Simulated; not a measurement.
# SiRh4Nb, r2SCAN: a self-consistent calculation at fixed positions

Program: an electronic-structure code (development build), plane waves with its own PAW datasets. The system is an isolated atom, molecule or cluster in a periodic box.

## Input

Lengths are in Å, energies in eV and positions fractional. Keys for the starting density, mixing and convergence are left out.

```yaml
crystal:
  lattice:
    - [12.962635, 0.0, 0.0]
    - [0.0, 12.962635, 0.0]
    - [0.0, 0.0, 12.962635]
  atoms:
    - { symbol: Si, position: [0.5, 0.5, 0.5] }
    - { symbol: Rh, position: [0.540534474, 0.639809443, 0.603428232], spin: 1 }
    - { symbol: Rh, position: [0.540534474, 0.360190557, 0.603428232], spin: 1 }
    - { symbol: Rh, position: [0.441079736, 0.5, 0.331391852], spin: 1 }
    - { symbol: Nb, position: [0.597644738, 0.639809443, 0.392219186], spin: 1 }
    - { symbol: Rh, position: [0.679237633, 0.5, 0.536289653], spin: 1 }
kpoints:
  mp_grid: { grid: [1, 1, 1], shift: [0.0, 0.0, 0.0] }
magnetization:
  spin_polarized: true
scf:
  occupations: { method: cold, width: 0.0282 }
hamiltonian:
  pseudopotentials: { kind: paw }
  xc: r2scan
basis:
  ecutwfc: 500
```

## Result

- Free energy: -30848.7490 eV per cell, -5141.4582 eV per atom (its zero depends on the PAW datasets)
- Energy extrapolated to zero smearing: -30848.7490 eV per cell
- Valence electrons: 85
- k-points at the start of the run: 1
- Spin: collinear
- Total spin moment of the cell: about 3.0 μB

Electrons near each atom are the smooth valence density's integral over a sphere (radii in Å: Si 1.40, Rh 1.40, Nb 1.40). The spheres may overlap, only waves up to 11 Å⁻¹ are summed, and the values aren't ionic charges. The spin moments are the program's own, from other spheres that don't overlap.

| Atom | Electrons | Spin moment, μB |
|---|---|---|
| Si 1 | 3.81 | -0.02 |
| Rh 2 | 16.08 | -0.22 |
| Rh 3 | 15.97 | 0.92 |
| Rh 4 | 16.01 | -0.70 |
| Nb 5 | 11.03 | 1.49 |
| Rh 6 | 16.08 | 0.27 |

Long-wave Fourier components of the smooth valence density, as its integral over the cell times exp(-iG·r), in electrons:

| h k l | d, Å | Re | Im |
|---|---|---|---|
| 0 0 1 | 12.963 | -64.2 | 1.58 |
| 0 1 0 | 12.963 | -66.0 | 9.55 |
| 1 0 0 | 12.963 | -68.5 | 24.5 |
| 0 1 1 | 9.166 | 55.2 | -4.56 |
| 0 1 -1 | 9.166 | 43.9 | -9.82 |
| 1 0 1 | 9.166 | 41.2 | -24.3 |
| 1 0 -1 | 9.166 | 59.1 | -21.9 |
| 1 1 0 | 9.166 | 46.5 | -25.8 |
| 1 -1 0 | 9.166 | 57.0 | -10.9 |
| 1 1 1 | 7.484 | -29.3 | 23.8 |
| 1 1 -1 | 7.484 | -37.4 | 24.1 |
| 1 -1 1 | 7.484 | -28.3 | 6.44 |
| 1 -1 -1 | 7.484 | -54.2 | 18.9 |
| 0 0 2 | 6.481 | 19.8 | -12.3 |

This state isn't known to be the ground state.
